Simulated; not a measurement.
# GaHGeCa, PBE: a self-consistent calculation at fixed positions

Program: an electronic-structure code (development build), plane waves with its own PAW datasets. The cell matches entry 4124018 of the Crystallography Open Database, at 1.028 times its volume per atom.

## Input

Lengths are in Å, energies in eV and positions fractional. Keys for the starting density, mixing and convergence are left out.

```yaml
crystal:
  lattice:
    - [2.094366, 3.627543, 0.0]
    - [-2.094366, 3.627543, 0.0]
    - [0.0, 0.0, 4.843243]
  atoms:
    - { symbol: Ga, position: [0.6667, 0.6666, 0.5652] }
    - { symbol: H, position: [0.6667, 0.6666, 0.9293] }
    - { symbol: Ge, position: [0.3333, 0.3334, 0.4243] }
    - { symbol: Ca, position: [0.0, 0.0, 0.0] }
kpoints:
  mp_grid: { grid: [5, 5, 4], shift: [0.0, 0.0, 0.5] }
magnetization:
  spin_polarized: false
scf:
  occupations: { method: gaussian, width: 0.1775 }
  lower_state_search: "off"
hamiltonian:
  pseudopotentials: { kind: paw }
  xc: pbe
basis:
  ecutwfc: 420
```

## Result

- Free energy: -9912.4022 eV per cell, -2478.1006 eV per atom (its zero depends on the PAW datasets)
- Energy extrapolated to zero smearing: -9912.4020 eV per cell
- Valence electrons: 38
- k-points at the start of the run: 30
- Spin: not polarised

Electrons near each atom are the smooth valence density's integral over a sphere (radii in Å: Ga 1.40, H 0.66, Ge 1.40, Ca 1.40). The spheres may overlap, only waves up to 11 Å⁻¹ are summed, and the values aren't ionic charges.

| Atom | Electrons |
|---|---|
| Ga 1 | 12.25 |
| H 2 | 0.67 |
| Ge 3 | 13.09 |
| Ca 4 | 8.44 |

Long-wave Fourier components of the smooth valence density, as its integral over the cell times exp(-iG·r), in electrons:

| h k l | d, Å | Re | Im |
|---|---|---|---|
| 0 0 1 | 4.843 | -12.4 | -0.70 |
| 0 1 0 | 3.627 | -4.38 | 0.00 |
| 1 0 0 | 3.627 | -4.37 | 0.00 |
| 1 1 0 | 3.627 | -4.37 | 0.00 |
| 0 1 1 | 2.903 | 6.30 | 1.03 |
| 0 1 -1 | 2.903 | 20.5 | 0.50 |
| 1 0 1 | 2.903 | 6.29 | 1.03 |
| 1 0 -1 | 2.903 | 20.5 | 0.50 |
| 1 1 1 | 2.903 | 20.5 | -0.50 |
| 1 1 -1 | 2.903 | 6.29 | -1.03 |
| 0 0 2 | 2.422 | 15.3 | 1.45 |
| 1 2 0 | 2.094 | 19.0 | 0.00 |
| 1 -1 0 | 2.094 | 19.0 | 0.00 |
| 2 1 0 | 2.094 | 19.0 | 0.00 |

This state isn't known to be the ground state.
